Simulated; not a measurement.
# Al4Sr2Te8, r2SCAN: a self-consistent calculation at fixed positions

Program: an electronic-structure code (development build), plane waves with its own PAW datasets. The cell is a known structure type with other elements put in, at an estimated volume. It was generated, and needn't be a real material.

## Input

Lengths are in Å, energies in eV and positions fractional. Keys for the starting density, mixing and convergence are left out.

```yaml
crystal:
  lattice:
    - [3.210603, 5.53567, 0.0]
    - [3.210603, -5.53567, 0.0]
    - [0.0, 0.0, -11.083725]
  atoms:
    - { symbol: Al, position: [0.2319, 0.7633, 0.0] }
    - { symbol: Al, position: [0.7681, 0.2367, 0.0] }
    - { symbol: Al, position: [0.7633, 0.2319, 0.5] }
    - { symbol: Al, position: [0.2367, 0.7681, 0.5] }
    - { symbol: Sr, position: [0.5, 0.5, 0.75] }
    - { symbol: Sr, position: [0.5, 0.5, 0.25] }
    - { symbol: Te, position: [0.6577, 0.7945, 0.0] }
    - { symbol: Te, position: [0.3423, 0.2055, 0.0] }
    - { symbol: Te, position: [0.7945, 0.6577, 0.5] }
    - { symbol: Te, position: [0.2055, 0.3423, 0.5] }
    - { symbol: Te, position: [0.5, 0.0, 0.6836] }
    - { symbol: Te, position: [0.0, 0.5, 0.8164] }
    - { symbol: Te, position: [0.5, 0.0, 0.3164] }
    - { symbol: Te, position: [0.0, 0.5, 0.1836] }
kpoints:
  mp_grid: { grid: [3, 3, 2], shift: [0.0, 0.0, 0.0] }
magnetization:
  spin_polarized: false
scf:
  occupations: { method: gaussian, width: 0.2922 }
  lower_state_search: "off"
hamiltonian:
  pseudopotentials: { kind: paw }
  xc: r2scan
basis:
  ecutwfc: 500
```

## Result

- Free energy: -65242.7724 eV per cell, -4660.1980 eV per atom (its zero depends on the PAW datasets)
- Energy extrapolated to zero smearing: -65242.7724 eV per cell
- Valence electrons: 160
- k-points at the start of the run: 8
- Spin: not polarised

Electrons near each atom are the smooth valence density's integral over a sphere (radii in Å: Al 1.40, Sr 1.40, Te 1.40). The spheres may overlap, only waves up to 11 Å⁻¹ are summed, and the values aren't ionic charges.

| Atom | Electrons |
|---|---|
| Al 1 | 2.19 |
| Al 2 | 2.19 |
| Al 3 | 2.19 |
| Al 4 | 2.19 |
| Sr 5 | 8.08 |
| Sr 6 | 8.08 |
| Te 7 | 14.33 |
| Te 8 | 14.33 |
| Te 9 | 14.33 |
| Te 10 | 14.33 |
| Te 11 | 14.31 |
| Te 12 | 14.31 |
| Te 13 | 14.31 |
| Te 14 | 14.31 |

Long-wave Fourier components of the smooth valence density, as its integral over the cell times exp(-iG·r), in electrons:

| h k l | d, Å | Re | Im |
|---|---|---|---|
| 0 1 0 | 5.555 | -21.7 | 0.00 |
| 1 0 0 | 5.555 | -21.7 | 0.00 |
| 0 0 2 | 5.542 | 9.73 | 0.00 |
| 1 -1 0 | 5.536 | -10.6 | 0.00 |
| 0 1 1 | 4.966 | 0.25 | 0.00 |
| 0 1 -1 | 4.966 | 0.25 | 0.00 |
| 1 0 1 | 4.966 | -0.25 | 0.00 |
| 1 0 -1 | 4.966 | -0.25 | 0.00 |
| 0 1 2 | 3.923 | 6.17 | 0.00 |
| 0 1 -2 | 3.923 | 6.17 | 0.00 |
| 1 0 2 | 3.923 | 6.17 | 0.00 |
| 1 0 -2 | 3.923 | 6.17 | 0.00 |
| 1 -1 2 | 3.917 | 44.5 | 0.00 |
| 1 -1 -2 | 3.917 | 44.5 | 0.00 |

This state isn't known to be the ground state.
